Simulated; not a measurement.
# CrS2Au, a composed functional: a self-consistent calculation at fixed positions

Program: an electronic-structure code (development build), plane waves with its own PAW datasets. The cell is a known structure type with other elements put in, then strained and with its atoms displaced. It was generated, and needn't be a real material.

## Input

Lengths are in Å, energies in eV and positions fractional. Keys for the starting density, mixing and convergence are left out.

```yaml
crystal:
  lattice:
    - [1.724428, 3.070017, 0.009802]
    - [-1.783949, 3.104382, -0.013182]
    - [0.040037, -0.003399, 6.079838]
  atoms:
    - { symbol: Cr, position: [0.031936, 0.024477, 0.010192], spin: 3.0 }
    - { symbol: S, position: [0.275985, 0.346644, 0.213352] }
    - { symbol: S, position: [0.666791, 0.653367, 0.788641] }
    - { symbol: Au, position: [0.012292, 0.964127, 0.493657] }
kpoints:
  mp_grid: { grid: [4, 4, 2], shift: [0, 0, 0] }
magnetization:
  spin_polarized: true
scf:
  occupations: { method: fermi_dirac }
hamiltonian:
  pseudopotentials: { kind: paw }
  xc:
    exchange: pbe
    correlation: pbe
    exx: { coeff: 0.111, omega: 0.302 }
basis:
  ecutwfc: 420
```

## Result

The hybrid ran on the mesh above. Its free energy and density were then corrected to a 6×6×3 mesh, by adding the change that a PBE run showed between the two meshes.

- Free energy: -18333.0509 eV per cell, -4583.2627 eV per atom (its zero depends on the PAW datasets)
- Valence electrons: 45
- k-points at the start of the run: 20
- Spin: collinear
- Total spin moment of the cell: about 3.0 μB

Electrons near each atom are the smooth valence density's integral over a sphere (radii in Å: Cr 1.40, S 1.32, Au 1.40). The spheres may overlap, only waves up to 11 Å⁻¹ are summed, and the values aren't ionic charges. The spin moments are the program's own, from other spheres that don't overlap.

| Atom | Electrons | Spin moment, μB |
|---|---|---|
| Cr 1 | 13.58 | 2.56 |
| S 2 | 5.58 | -0.03 |
| S 3 | 5.45 | -0.05 |
| Au 4 | 17.80 | 0.01 |

Long-wave Fourier components of the smooth valence density, as its integral over the cell times exp(-iG·r), in electrons:

| h k l | d, Å | Re | Im |
|---|---|---|---|
| 0 0 1 | 6.079 | -1.97 | -1.47 |
| 1 1 0 | 3.087 | 17.6 | -2.14 |
| 0 1 0 | 3.075 | 18.0 | 1.21 |
| 0 0 2 | 3.040 | 16.5 | -0.19 |
| 1 0 0 | 3.025 | 19.2 | -3.13 |
| 0 1 -1 | 2.758 | 1.08 | -2.78 |
| 1 1 -1 | 2.753 | -6.41 | -4.52 |
| 1 1 1 | 2.751 | 0.23 | -5.13 |
| 0 1 1 | 2.731 | -5.93 | -4.74 |
| 1 0 1 | 2.720 | -6.51 | -2.68 |
| 1 0 -1 | 2.696 | 1.56 | 0.71 |
| 0 1 -2 | 2.175 | 17.3 | 1.02 |
| 1 1 -2 | 2.167 | 15.4 | -1.09 |
| 1 1 2 | 2.165 | 16.2 | -1.19 |

This state isn't known to be the ground state.
